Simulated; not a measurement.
# SiSb, r2SCAN: a self-consistent calculation at fixed positions

Program: an electronic-structure code (development build), plane waves with its own PAW datasets. The cell is a known structure type with other elements put in, at an estimated volume. It was generated, and needn't be a real material.

## Input

Lengths are in Å, energies in eV and positions fractional. Keys for the starting density, mixing and convergence are left out.

```yaml
crystal:
  lattice:
    - [0.0, 2.978753, 2.978753]
    - [2.978753, 0.0, 2.978753]
    - [2.978753, 2.978753, 0.0]
  atoms:
    - { symbol: Si, position: [0.0, 0.0, 0.0] }
    - { symbol: Sb, position: [0.25, 0.25, 0.25] }
kpoints:
  mp_grid: { grid: [5, 5, 5], shift: [0.0, 0.0, 0.0] }
magnetization:
  spin_polarized: false
scf:
  occupations: { method: cold, width: 0.0791 }
  lower_state_search: "off"
hamiltonian:
  pseudopotentials: { kind: paw }
  xc: r2scan
basis:
  ecutwfc: 500
```

## Result

- Free energy: -7137.0951 eV per cell, -3568.5475 eV per atom (its zero depends on the PAW datasets)
- Energy extrapolated to zero smearing: -7137.0932 eV per cell
- Valence electrons: 19
- k-points at the start of the run: 10
- Spin: not polarised

Electrons near each atom are the smooth valence density's integral over a sphere (radii in Å: Si 1.40, Sb 1.40). The spheres may overlap, only waves up to 11 Å⁻¹ are summed, and the values aren't ionic charges.

| Atom | Electrons |
|---|---|
| Si 1 | 3.33 |
| Sb 2 | 13.25 |

Long-wave Fourier components of the smooth valence density, as its integral over the cell times exp(-iG·r), in electrons:

| h k l | d, Å | Re | Im |
|---|---|---|---|
| 0 0 1 | 3.440 | 1.46 | -9.82 |
| 0 1 0 | 3.440 | 1.46 | -9.82 |
| 1 0 0 | 3.440 | 1.46 | -9.82 |
| 1 1 1 | 3.440 | 1.46 | 9.82 |
| 0 1 1 | 2.979 | -7.80 | 0.00 |
| 1 0 1 | 2.979 | -7.80 | 0.00 |
| 1 1 0 | 2.979 | -7.80 | 0.00 |
| 1 2 1 | 2.106 | 6.34 | 0.00 |
| 2 1 1 | 2.106 | 6.34 | 0.00 |
| 0 1 -1 | 2.106 | 6.34 | 0.00 |
| 1 0 -1 | 2.106 | 6.34 | 0.00 |
| 1 1 2 | 2.106 | 6.34 | 0.00 |
| 1 -1 0 | 2.106 | 6.34 | 0.00 |
| 0 1 2 | 1.796 | -0.17 | 5.04 |

This state isn't known to be the ground state.
